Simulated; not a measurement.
# Li6Ag4Ge6, a composed functional: a self-consistent calculation at fixed positions

Program: an electronic-structure code (development build), plane waves with its own PAW datasets. The cell is strained, with displaced atoms. It was generated, and needn't be a real material.

## Input

Lengths are in Å, energies in eV and positions fractional. Keys for the starting density, mixing and convergence are left out.

```yaml
crystal:
  lattice:
    - [6.117116, 0.015623, -0.071387]
    - [0.015623, 6.273285, -0.010117]
    - [-0.071897, -0.010189, 6.146503]
  atoms:
    - { symbol: Li, position: [0.712842, 0.239534, 0.264915] }
    - { symbol: Li, position: [0.253213, 0.74456, 0.731806] }
    - { symbol: Ag, position: [0.988139, 0.016746, 0.017198] }
    - { symbol: Ag, position: [0.507608, 0.014319, 0.509728] }
    - { symbol: Ag, position: [0.48943, 0.483841, 0.995453] }
    - { symbol: Ag, position: [0.00817, 0.517474, 0.482223] }
    - { symbol: Ge, position: [0.26832, 0.253152, 0.264361] }
    - { symbol: Ge, position: [0.235612, 0.250828, 0.752681] }
    - { symbol: Ge, position: [0.755452, 0.761641, 0.721507] }
    - { symbol: Ge, position: [0.741521, 0.768677, 0.261869] }
    - { symbol: Li, position: [0.003181, 0.988052, 0.505053] }
    - { symbol: Li, position: [0.526911, 0.010909, 0.016983] }
    - { symbol: Li, position: [0.506376, 0.470449, 0.500154] }
    - { symbol: Li, position: [0.002516, 0.52937, 0.987268] }
    - { symbol: Ge, position: [0.234208, 0.738011, 0.253309] }
    - { symbol: Ge, position: [0.753013, 0.221471, 0.773594] }
kpoints:
  mp_grid: { grid: [3, 3, 3], shift: [0.0, 0.0, 0.0] }
magnetization:
  spin_polarized: false
scf:
  occupations: { method: fermi_dirac }
  lower_state_search: "off"
hamiltonian:
  pseudopotentials: { kind: paw }
  xc: { exchange: r2scan, correlation: pbesol }
basis:
  ecutwfc: 500
```

## Result

- Free energy: -57532.9296 eV per cell, -3595.8081 eV per atom (its zero depends on the PAW datasets)
- Energy extrapolated to zero smearing: -57532.8791 eV per cell
- Valence electrons: 178
- k-points at the start of the run: 14
- Spin: not polarised

Electrons near each atom are the smooth valence density's integral over a sphere (radii in Å: Li 1.40, Ag 1.40, Ge 1.40). The spheres may overlap, only waves up to 11 Å⁻¹ are summed, and the values aren't ionic charges.

| Atom | Electrons |
|---|---|
| Li 1 | 2.92 |
| Li 2 | 2.78 |
| Ag 3 | 18.32 |
| Ag 4 | 18.40 |
| Ag 5 | 18.23 |
| Ag 6 | 18.33 |
| Ge 7 | 13.10 |
| Ge 8 | 13.03 |
| Ge 9 | 13.02 |
| Ge 10 | 13.05 |
| Li 11 | 3.00 |
| Li 12 | 2.94 |
| Li 13 | 2.93 |
| Li 14 | 2.87 |
| Ge 15 | 13.07 |
| Ge 16 | 13.12 |

Long-wave Fourier components of the smooth valence density, as its integral over the cell times exp(-iG·r), in electrons:

| h k l | d, Å | Re | Im |
|---|---|---|---|
| 0 1 0 | 6.273 | 3.57 | -3.13 |
| 0 0 1 | 6.145 | -3.01 | -2.46 |
| 1 0 0 | 6.116 | 0.31 | 0.63 |
| 0 1 -1 | 4.397 | -18.6 | -9.50 |
| 1 1 0 | 4.390 | -18.5 | 15.3 |
| 1 0 -1 | 4.386 | 18.4 | 1.79 |
| 0 1 1 | 4.383 | 18.4 | -4.48 |
| 1 -1 0 | 4.368 | 18.3 | 3.93 |
| 1 0 1 | 4.285 | -17.9 | -0.95 |
| 1 1 -1 | 3.605 | 49.6 | -1.81 |
| 1 -1 -1 | 3.585 | 46.8 | 4.13 |
| 1 1 1 | 3.541 | 54.5 | -2.25 |
| 1 -1 1 | 3.536 | 40.3 | 4.26 |
| 0 2 0 | 3.137 | -4.00 | -6.40 |

This state isn't known to be the ground state.
